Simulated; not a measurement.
# O3SrHf, PBE: a self-consistent calculation at fixed positions

Program: an electronic-structure code (development build), plane waves with its own PAW datasets. The cell is disordered. It was generated, and needn't be a real material.

## Input

Lengths are in Å, energies in eV and positions fractional. Keys for the starting density, mixing and convergence are left out.

```yaml
crystal:
  lattice:
    - [4.854624, -0.643067, -0.576875]
    - [-0.067692, 4.105846, 0.0853]
    - [-0.684349, 0.277028, 3.820501]
  atoms:
    - { symbol: O, position: [0.891298, 0.102254, 0.812452] }
    - { symbol: O, position: [0.808084, 0.756876, 0.576153] }
    - { symbol: O, position: [0.655002, 0.390415, 0.715473] }
    - { symbol: Sr, position: [0.463756, 0.821293, 0.966607] }
    - { symbol: Hf, position: [0.123745, 0.310656, 0.382009] }
kpoints:
  mp_grid: { grid: [4, 5, 5], shift: [0.0, 0.5, 0.5] }
magnetization:
  spin_polarized: false
scf:
  occupations: { method: fermi_dirac }
  lower_state_search: "off"
hamiltonian:
  pseudopotentials: { kind: paw }
  xc: pbe
basis:
  ecutwfc: 420
```

## Result

- Free energy: -20960.2902 eV per cell, -4192.0580 eV per atom (its zero depends on the PAW datasets)
- Energy extrapolated to zero smearing: -20960.2271 eV per cell
- Valence electrons: 54
- k-points at the start of the run: 51
- Spin: not polarised

Electrons near each atom are the smooth valence density's integral over a sphere (radii in Å: O 0.95, Sr 1.40, Hf 1.40). The spheres may overlap, only waves up to 11 Å⁻¹ are summed, and the values aren't ionic charges.

| Atom | Electrons |
|---|---|
| O 1 | 5.58 |
| O 2 | 5.52 |
| O 3 | 5.53 |
| Sr 4 | 8.24 |
| Hf 5 | 23.79 |

Long-wave Fourier components of the smooth valence density, as the integral over the cell of the density times exp(-iG·r), in electrons:

| h k l | d, Å | Re | Im |
|---|---|---|---|
| 1 0 0 | 4.670 | 11.5 | -4.07 |
| 0 1 0 | 4.056 | -4.41 | -14.3 |
| 0 0 1 | 3.710 | -12.3 | -0.43 |
| 1 0 -1 | 3.424 | 2.76 | 13.6 |
| 1 -1 0 | 3.275 | 8.99 | 19.2 |
| 1 1 0 | 2.886 | -12.0 | -10.4 |
| 1 -1 -1 | 2.822 | -20.9 | -1.87 |
| 0 1 1 | 2.813 | 0.10 | 15.5 |
| 0 1 -1 | 2.668 | 15.5 | 6.14 |
| 1 0 1 | 2.567 | -25.5 | -2.69 |
| 1 1 -1 | 2.450 | 16.2 | -14.4 |
| 2 0 0 | 2.335 | 0.04 | -10.5 |
| 2 0 -1 | 2.296 | 16.3 | 12.9 |
| 1 -1 1 | 2.203 | 0.76 | -6.12 |

This state isn't known to be the ground state.
